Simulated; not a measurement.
# Pb2Ge2Br2O2, a composed functional: a self-consistent calculation at fixed positions

Program: an electronic-structure code (development build), plane waves with its own PAW datasets. The cell is a known structure type with other elements put in, then strained and with its atoms displaced. It was generated, and needn't be a real material.

## Input

Lengths are in Å, energies in eV and positions fractional. Keys for the starting density, mixing and convergence are left out.

```yaml
crystal:
  lattice:
    - [3.829632, 0.004599, -0.0148]
    - [0.004599, 3.835199, 0.015028]
    - [-0.041155, 0.041788, 10.634961]
  atoms:
    - { symbol: Pb, position: [0.216254, 0.229038, 0.899125] }
    - { symbol: Pb, position: [0.755489, 0.774969, 0.110006] }
    - { symbol: Ge, position: [0.28493, 0.194342, 0.352791] }
    - { symbol: Ge, position: [0.808395, 0.731602, 0.66231] }
    - { symbol: Br, position: [0.293581, 0.275103, 0.596713] }
    - { symbol: Br, position: [0.752545, 0.743659, 0.406903] }
    - { symbol: O, position: [0.72482, 0.241396, 0.997432] }
    - { symbol: O, position: [0.242119, 0.774077, 0.003058] }
kpoints:
  mp_grid: { grid: [5, 5, 2], shift: [0.5, 0.5, 0.5] }
magnetization:
  spin_polarized: false
scf:
  occupations: { method: gaussian, width: 0.2818 }
  lower_state_search: "off"
hamiltonian:
  pseudopotentials: { kind: paw }
  xc: { exchange: { b88: 0.14, rpw86: 0.86 }, correlation: pbesol }
basis:
  ecutwfc: 420
```

## Result

- Free energy: -39446.8134 eV per cell, -4930.8517 eV per atom (its zero depends on the PAW datasets)
- Energy extrapolated to zero smearing: -39446.7354 eV per cell
- Valence electrons: 82
- k-points at the start of the run: 25
- Spin: not polarised

Electrons near each atom are the smooth valence density's integral over a sphere (radii in Å: Pb 1.40, Ge 1.40, Br 1.40, O 0.95). The spheres may overlap, only waves up to 11 Å⁻¹ are summed, and the values aren't ionic charges.

| Atom | Electrons |
|---|---|
| Pb 1 | 12.24 |
| Pb 2 | 12.16 |
| Ge 3 | 12.73 |
| Ge 4 | 12.66 |
| Br 5 | 6.18 |
| Br 6 | 6.21 |
| O 7 | 5.76 |
| O 8 | 5.77 |

Long-wave Fourier components of the smooth valence density, as its integral over the cell times exp(-iG·r), in electrons:

| h k l | d, Å | Re | Im |
|---|---|---|---|
| 0 0 1 | 10.634 | 6.64 | 0.23 |
| 0 0 2 | 5.317 | 11.4 | 0.43 |
| 0 1 0 | 3.835 | 5.31 | 0.55 |
| 1 0 0 | 3.829 | 2.22 | -0.18 |
| 0 1 1 | 3.617 | 0.39 | -4.37 |
| 1 0 -1 | 3.612 | 3.19 | -4.70 |
| 0 1 -1 | 3.599 | 3.70 | 4.38 |
| 1 0 1 | 3.594 | -0.52 | 6.02 |
| 0 0 3 | 3.545 | 24.4 | -2.36 |
| 0 1 2 | 3.122 | 28.1 | 1.68 |
| 1 0 -2 | 3.119 | -27.8 | 0.90 |
| 0 1 -2 | 3.099 | -26.4 | -6.89 |
| 1 0 2 | 3.096 | 25.2 | -5.26 |
| 1 1 0 | 2.713 | -26.8 | 1.49 |

This state isn't known to be the ground state.
